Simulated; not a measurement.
# BaF2, PBE: a self-consistent calculation at fixed positions

Program: an electronic-structure code (development build), plane waves with its own PAW datasets. The cell is strained, with displaced atoms. It was generated, and needn't be a real material.

## Input

Lengths are in Å, energies in eV and positions fractional. Keys for the starting density, mixing and convergence are left out.

```yaml
crystal:
  lattice:
    - [-0.022579, 3.059113, 3.044666]
    - [3.042844, -0.023069, 3.045156]
    - [3.04255, 3.059308, -0.022774]
  atoms:
    - { symbol: Ba, position: [0.02156, 0.99948, 0.025735] }
    - { symbol: F, position: [0.258276, 0.188264, 0.275141] }
    - { symbol: F, position: [0.640561, 0.754462, 0.843681] }
kpoints:
  mp_grid: { grid: [5, 5, 5], shift: [0.0, 0.5, 0.0] }
magnetization:
  spin_polarized: false
scf:
  occupations: { method: fermi_dirac }
  lower_state_search: "off"
hamiltonian:
  pseudopotentials: { kind: paw }
  xc: pbe
basis:
  ecutwfc: 420
```

## Result

- Free energy: -7571.6709 eV per cell, -2523.8903 eV per atom (its zero depends on the PAW datasets)
- Energy extrapolated to zero smearing: -7571.6709 eV per cell
- Valence electrons: 24
- k-points at the start of the run: 63
- Spin: not polarised

Electrons near each atom are the smooth valence density's integral over a sphere (radii in Å: Ba 1.40, F 0.96). The spheres may overlap, only waves up to 11 Å⁻¹ are summed, and the values aren't ionic charges.

| Atom | Electrons |
|---|---|
| Ba 1 | 7.50 |
| F 2 | 6.72 |
| F 3 | 6.75 |

Long-wave Fourier components of the smooth valence density, as its integral over the cell times exp(-iG·r), in electrons:

| h k l | d, Å | Re | Im |
|---|---|---|---|
| 0 1 0 | 3.543 | 7.04 | 0.45 |
| 0 0 1 | 3.542 | 6.92 | -1.70 |
| 1 0 0 | 3.542 | 0.40 | -1.93 |
| 1 1 1 | 3.507 | 3.70 | -1.34 |
| 1 0 1 | 3.071 | -7.64 | -0.42 |
| 1 1 0 | 3.056 | -6.17 | -5.76 |
| 0 1 1 | 3.054 | -6.52 | 1.39 |
| 0 1 -1 | 2.174 | 8.85 | 4.81 |
| 1 -1 0 | 2.174 | 8.70 | 0.83 |
| 1 0 -1 | 2.168 | 7.03 | 4.69 |
| 2 1 1 | 2.158 | 8.74 | 2.97 |
| 1 1 2 | 2.157 | 9.36 | -2.66 |
| 1 2 1 | 2.152 | 9.30 | 2.11 |
| 1 -1 1 | 1.856 | -1.95 | 0.46 |

This state isn't known to be the ground state.
